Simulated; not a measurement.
# F6Ti2B2Hg, r2SCAN: a self-consistent calculation at fixed positions

Program: an electronic-structure code (development build), plane waves with its own PAW datasets. The cell is a crystal's, with a point defect. It was generated, and needn't be a real material.

## Input

Lengths are in Å, energies in eV and positions fractional. Keys for the starting density, mixing and convergence are left out.

```yaml
crystal:
  lattice:
    - [2.663494, 4.624615, 0.005644]
    - [-2.649391, 4.616473, -0.009984]
    - [0.011967, -3.083031, 5.726734]
  atoms:
    - { symbol: F, position: [0.95305, 0.234307, 0.753129] }
    - { symbol: F, position: [0.570785, 0.94647, 0.762967] }
    - { symbol: F, position: [0.256237, 0.547856, 0.771246] }
    - { symbol: F, position: [0.052334, 0.74021, 0.248662] }
    - { symbol: F, position: [0.467643, 0.045005, 0.250245] }
    - { symbol: F, position: [0.757912, 0.461039, 0.260322] }
    - { symbol: Ti, position: [0.007818, 0.993052, 0.00056] }
    - { symbol: Ti, position: [0.495983, 0.499382, 0.49011] }
    - { symbol: B, position: [0.263655, 0.240932, 0.754406] }
    - { symbol: B, position: [0.760242, 0.74668, 0.259717] }
    - { symbol: Hg, position: [0.003759, 0.492494, 0.497377] }
kpoints:
  mp_grid: { grid: [4, 4, 3], shift: [0.0, 0.0, 0.0] }
magnetization:
  spin_polarized: false
scf:
  occupations: { method: fermi_dirac }
  lower_state_search: "off"
hamiltonian:
  pseudopotentials: { kind: paw }
  xc: r2scan
basis:
  ecutwfc: 500
```

## Result

- Free energy: -23985.9695 eV per cell, -2180.5427 eV per atom (its zero depends on the PAW datasets)
- Energy extrapolated to zero smearing: -23985.7307 eV per cell
- Valence electrons: 92
- k-points at the start of the run: 26
- Spin: not polarised

Electrons near each atom are the smooth valence density's integral over a sphere (radii in Å: F 0.96, Ti 1.40, B 1.15, Hg 1.40). The spheres may overlap, only waves up to 11 Å⁻¹ are summed, and the values aren't ionic charges.

| Atom | Electrons |
|---|---|
| F 1 | 6.73 |
| F 2 | 6.75 |
| F 3 | 7.00 |
| F 4 | 6.77 |
| F 5 | 6.76 |
| F 6 | 7.35 |
| Ti 7 | 10.59 |
| Ti 8 | 10.77 |
| B 9 | 3.28 |
| B 10 | 3.71 |
| Hg 11 | 21.06 |

Long-wave Fourier components of the smooth valence density, as its integral over the cell times exp(-iG·r), in electrons:

| h k l | d, Å | Re | Im |
|---|---|---|---|
| 0 0 1 | 5.725 | -16.3 | -0.95 |
| 1 1 -1 | 4.463 | 15.8 | -0.10 |
| 1 0 0 | 4.459 | 16.0 | 0.09 |
| 0 1 0 | 4.437 | -15.5 | 0.24 |
| 1 1 0 | 4.067 | -6.19 | 1.15 |
| 0 1 -1 | 4.064 | 24.0 | -0.47 |
| 1 0 -1 | 4.055 | -5.78 | -0.99 |
| 1 0 1 | 3.150 | 8.16 | -0.69 |
| 1 1 -2 | 3.147 | 9.74 | -1.14 |
| 0 1 1 | 3.130 | 35.1 | 2.91 |
| 0 0 2 | 2.863 | -6.63 | 4.45 |
| 0 1 -2 | 2.760 | -11.5 | 1.65 |
| 1 1 1 | 2.756 | 11.6 | 2.05 |
| 1 0 -2 | 2.749 | 11.1 | -0.72 |

This state isn't known to be the ground state.
